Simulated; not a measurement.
# Cr4Na8F16, revPBE: a self-consistent calculation at fixed positions

Program: an electronic-structure code (development build), plane waves with its own PAW datasets. The cell is strained, with displaced atoms. It was generated, and needn't be a real material.

## Input

Lengths are in Å, energies in eV and positions fractional. Keys for the starting density, mixing and convergence are left out.

```yaml
crystal:
  lattice:
    - [6.451559, 0.027554, 0.051495]
    - [0.039295, 9.169458, 0.025092]
    - [-0.227875, 0.013709, 5.430255]
  atoms:
    - { symbol: Cr, position: [0.008703, 0.992621, 0.981873] }
    - { symbol: Cr, position: [0.507939, 0.989515, 0.990913] }
    - { symbol: Cr, position: [0.99557, 0.495865, 0.512478] }
    - { symbol: Cr, position: [0.484747, 0.494238, 0.493396] }
    - { symbol: Na, position: [0.256985, 0.196001, 0.477011] }
    - { symbol: Na, position: [0.735789, 0.169709, 0.385949] }
    - { symbol: Na, position: [0.234267, 0.674, 0.068199] }
    - { symbol: Na, position: [0.741346, 0.671339, 0.0658] }
    - { symbol: Na, position: [0.243395, 0.820037, 0.54941] }
    - { symbol: Na, position: [0.729864, 0.830746, 0.578889] }
    - { symbol: Na, position: [0.25232, 0.332866, 0.933795] }
    - { symbol: Na, position: [0.778832, 0.328534, 0.90666] }
    - { symbol: F, position: [0.25697, 0.445519, 0.243197] }
    - { symbol: F, position: [0.805124, 0.463328, 0.244061] }
    - { symbol: F, position: [0.182348, 0.954507, 0.275593] }
    - { symbol: F, position: [0.735088, 0.947187, 0.230318] }
    - { symbol: F, position: [0.222951, 0.538098, 0.725176] }
    - { symbol: F, position: [0.717798, 0.563751, 0.758917] }
    - { symbol: F, position: [0.299388, 0.055316, 0.738833] }
    - { symbol: F, position: [0.783768, 0.046848, 0.755855] }
    - { symbol: F, position: [0.006649, 0.210299, 0.109679] }
    - { symbol: F, position: [0.502292, 0.175526, 0.117547] }
    - { symbol: F, position: [0.52314, 0.722376, 0.397861] }
    - { symbol: F, position: [0.983926, 0.696798, 0.365231] }
    - { symbol: F, position: [0.4886, 0.803252, 0.846827] }
    - { symbol: F, position: [0.004771, 0.811216, 0.854421] }
    - { symbol: F, position: [0.987163, 0.311783, 0.634022] }
    - { symbol: F, position: [0.501771, 0.308739, 0.647865] }
kpoints:
  mp_grid: { grid: [3, 2, 4], shift: [0.0, 0.5, 0.0] }
magnetization:
  spin_polarized: false
scf:
  occupations: { method: fermi_dirac }
  lower_state_search: "off"
hamiltonian:
  pseudopotentials: { kind: paw }
  xc: revpbe
basis:
  ecutwfc: 420
```

## Result

- Free energy: -38400.5730 eV per cell, -1371.4490 eV per atom (its zero depends on the PAW datasets)
- Energy extrapolated to zero smearing: -38399.9524 eV per cell
- Valence electrons: 240
- k-points at the start of the run: 12
- Spin: not polarised

Electrons near each atom are the smooth valence density's integral over a sphere (radii in Å: Cr 1.40, Na 1.40, F 0.96). The spheres may overlap, only waves up to 11 Å⁻¹ are summed, and the values aren't ionic charges.

| Atom | Electrons |
|---|---|
| Cr 1 | 13.90 |
| Cr 2 | 13.99 |
| Cr 3 | 14.16 |
| Cr 4 | 13.47 |
| Na 5 | 8.74 |
| Na 6 | 8.51 |
| Na 7 | 8.42 |
| Na 8 | 8.72 |
| Na 9 | 8.74 |
| Na 10 | 8.84 |
| Na 11 | 8.71 |
| Na 12 | 8.68 |
| F 13 | 6.76 |
| F 14 | 6.76 |
| F 15 | 6.75 |
| F 16 | 6.75 |
| F 17 | 6.78 |
| F 18 | 6.74 |
| F 19 | 6.76 |
| F 20 | 6.75 |
| F 21 | 6.75 |
| F 22 | 6.79 |
| F 23 | 6.76 |
| F 24 | 6.76 |
| F 25 | 6.79 |
| F 26 | 6.81 |
| F 27 | 6.82 |
| F 28 | 6.79 |

Long-wave Fourier components of the smooth valence density, as its integral over the cell times exp(-iG·r), in electrons:

| h k l | d, Å | Re | Im |
|---|---|---|---|
| 0 1 0 | 9.169 | -0.45 | 1.38 |
| 1 0 0 | 6.448 | 3.28 | 0.64 |
| 0 0 1 | 5.432 | -0.97 | 6.72 |
| 1 1 0 | 5.296 | -7.41 | 1.50 |
| 1 -1 0 | 5.253 | -0.69 | 3.96 |
| 0 1 1 | 4.684 | 33.7 | -1.06 |
| 0 1 -1 | 4.662 | 30.7 | -1.86 |
| 0 2 0 | 4.585 | 11.8 | 7.42 |
| 1 0 -1 | 4.226 | 0.72 | 7.30 |
| 1 0 1 | 4.086 | 5.38 | 0.68 |
| 1 1 -1 | 3.840 | -3.05 | 0.60 |
| 1 -1 -1 | 3.835 | -0.97 | -1.04 |
| 1 2 0 | 3.752 | 6.72 | 4.33 |
| 1 1 1 | 3.746 | 4.88 | -0.97 |

This state isn't known to be the ground state.
